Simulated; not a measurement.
# BeCo, r2SCAN: a self-consistent calculation at fixed positions

Program: an electronic-structure code (development build), plane waves with its own PAW datasets. The cell matches entry 9008806 of the Crystallography Open Database, at 0.972 times its volume per atom.

## Input

Lengths are in Å, energies in eV and positions fractional. Keys for the starting density, mixing and convergence are left out.

```yaml
crystal:
  lattice:
    - [2.581535, 0.0, 0.0]
    - [0.0, 2.581535, 0.0]
    - [0.0, 0.0, 2.581535]
  atoms:
    - { symbol: Be, position: [0.0, 0.0, 0.0] }
    - { symbol: Co, position: [0.5, 0.5, 0.5] }
kpoints:
  mp_grid: { grid: [7, 7, 7], shift: [0.5, 0.5, 0.5] }
magnetization:
  spin_polarized: false
scf:
  occupations: { method: fermi_dirac }
  lower_state_search: "off"
hamiltonian:
  pseudopotentials: { kind: paw }
  xc: r2scan
basis:
  ecutwfc: 500
```

## Result

- Free energy: -5225.2344 eV per cell, -2612.6172 eV per atom (its zero depends on the PAW datasets)
- Energy extrapolated to zero smearing: -5225.1930 eV per cell
- Valence electrons: 19
- k-points at the start of the run: 20
- Spin: not polarised

Electrons near each atom are the smooth valence density's integral over a sphere (radii in Å: Be 1.31, Co 1.39). The spheres may overlap, only waves up to 11 Å⁻¹ are summed, and the values aren't ionic charges.

| Atom | Electrons |
|---|---|
| Be 1 | 2.70 |
| Co 2 | 17.28 |

Long-wave Fourier components of the smooth valence density, as its integral over the cell times exp(-iG·r), in electrons:

| h k l | d, Å | Re | Im |
|---|---|---|---|
| 0 0 1 | 2.582 | -11.2 | 0.00 |
| 0 1 0 | 2.582 | -11.2 | 0.00 |
| 1 0 0 | 2.582 | -11.2 | 0.00 |
| 0 1 1 | 1.825 | 8.75 | 0.00 |
| 0 1 -1 | 1.825 | 8.75 | 0.00 |
| 1 0 1 | 1.825 | 8.75 | 0.00 |
| 1 0 -1 | 1.825 | 8.75 | 0.00 |
| 1 1 0 | 1.825 | 8.75 | 0.00 |
| 1 -1 0 | 1.825 | 8.75 | 0.00 |
| 1 1 1 | 1.490 | -7.11 | 0.00 |
| 1 1 -1 | 1.490 | -7.11 | 0.00 |
| 1 -1 1 | 1.490 | -7.11 | 0.00 |
| 1 -1 -1 | 1.490 | -7.11 | 0.00 |
| 0 0 2 | 1.291 | 5.65 | 0.00 |

This state isn't known to be the ground state.
